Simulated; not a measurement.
# Ni2Cu2As2S4, a composed functional: a self-consistent calculation at fixed positions

Program: an electronic-structure code (development build), plane waves with its own PAW datasets. The cell is a known structure type with other elements put in, at an estimated volume. It was generated, and needn't be a real material.

## Input

Lengths are in Å, energies in eV and positions fractional. Keys for the starting density, mixing and convergence are left out.

```yaml
crystal:
  lattice:
    - [3.64952582, 0.0, 0.0]
    - [1.8247634, -7.71297573, 0.0]
    - [0.0, 0.0, -5.68610887]
  atoms:
    - { symbol: Ni, position: [0.233, 0.64, 0.75] }
    - { symbol: Ni, position: [0.873, 0.36, 0.25] }
    - { symbol: Cu, position: [0.506, 0.092, 0.751] }
    - { symbol: Cu, position: [0.598, 0.908, 0.251] }
    - { symbol: As, position: [0.282, 0.54, 0.133] }
    - { symbol: As, position: [0.822, 0.46, 0.633] }
    - { symbol: S, position: [0.466, 0.168, 0.35] }
    - { symbol: S, position: [0.634, 0.832, 0.85] }
    - { symbol: S, position: [0.166, 0.768, 0.35] }
    - { symbol: S, position: [0.934, 0.232, 0.85] }
kpoints:
  mp_grid: { grid: [5, 3, 3], shift: [0.0, 0.0, 0.0] }
magnetization:
  spin_polarized: false
scf:
  occupations: { method: fermi_dirac }
  lower_state_search: "off"
hamiltonian:
  pseudopotentials: { kind: paw }
  xc: { exchange: { slater: 0.31, rpw86: 0.69 }, correlation: pbe }
basis:
  ecutwfc: 420
```

## Result

- Free energy: -38155.5123 eV per cell, -3815.5512 eV per atom (its zero depends on the PAW datasets)
- Energy extrapolated to zero smearing: -38155.4309 eV per cell
- Valence electrons: 128
- k-points at the start of the run: 23
- Spin: not polarised

Electrons near each atom are the smooth valence density's integral over a sphere (radii in Å: Ni 1.38, Cu 1.40, As 1.40, S 1.32). The spheres may overlap, only waves up to 11 Å⁻¹ are summed, and the values aren't ionic charges.

| Atom | Electrons |
|---|---|
| Ni 1 | 17.83 |
| Ni 2 | 17.83 |
| Cu 3 | 19.13 |
| Cu 4 | 19.13 |
| As 5 | 14.30 |
| As 6 | 14.30 |
| S 7 | 5.48 |
| S 8 | 5.48 |
| S 9 | 5.61 |
| S 10 | 5.61 |

Long-wave Fourier components of the smooth valence density, as its integral over the cell times exp(-iG·r), in electrons:

| h k l | d, Å | Re | Im |
|---|---|---|---|
| 0 1 0 | 7.713 | -12.0 | 0.00 |
| 0 1 1 | 4.577 | -0.69 | 3.43 |
| 0 1 -1 | 4.577 | 0.69 | 3.43 |
| 0 2 0 | 3.857 | 16.7 | 0.00 |
| 1 0 0 | 3.551 | -14.7 | 4.89 |
| 1 1 0 | 3.551 | -14.7 | 4.89 |
| 0 2 1 | 3.192 | 44.4 | -4.77 |
| 0 2 -1 | 3.192 | -44.4 | -4.77 |
| 1 0 1 | 3.012 | 9.30 | -13.8 |
| 1 0 -1 | 3.012 | -15.7 | -4.83 |
| 1 1 1 | 3.012 | -9.30 | 13.8 |
| 1 1 -1 | 3.012 | 15.7 | 4.83 |
| 1 2 0 | 2.976 | -52.2 | 17.8 |
| 1 -1 0 | 2.976 | -52.2 | 17.8 |

This state isn't known to be the ground state.
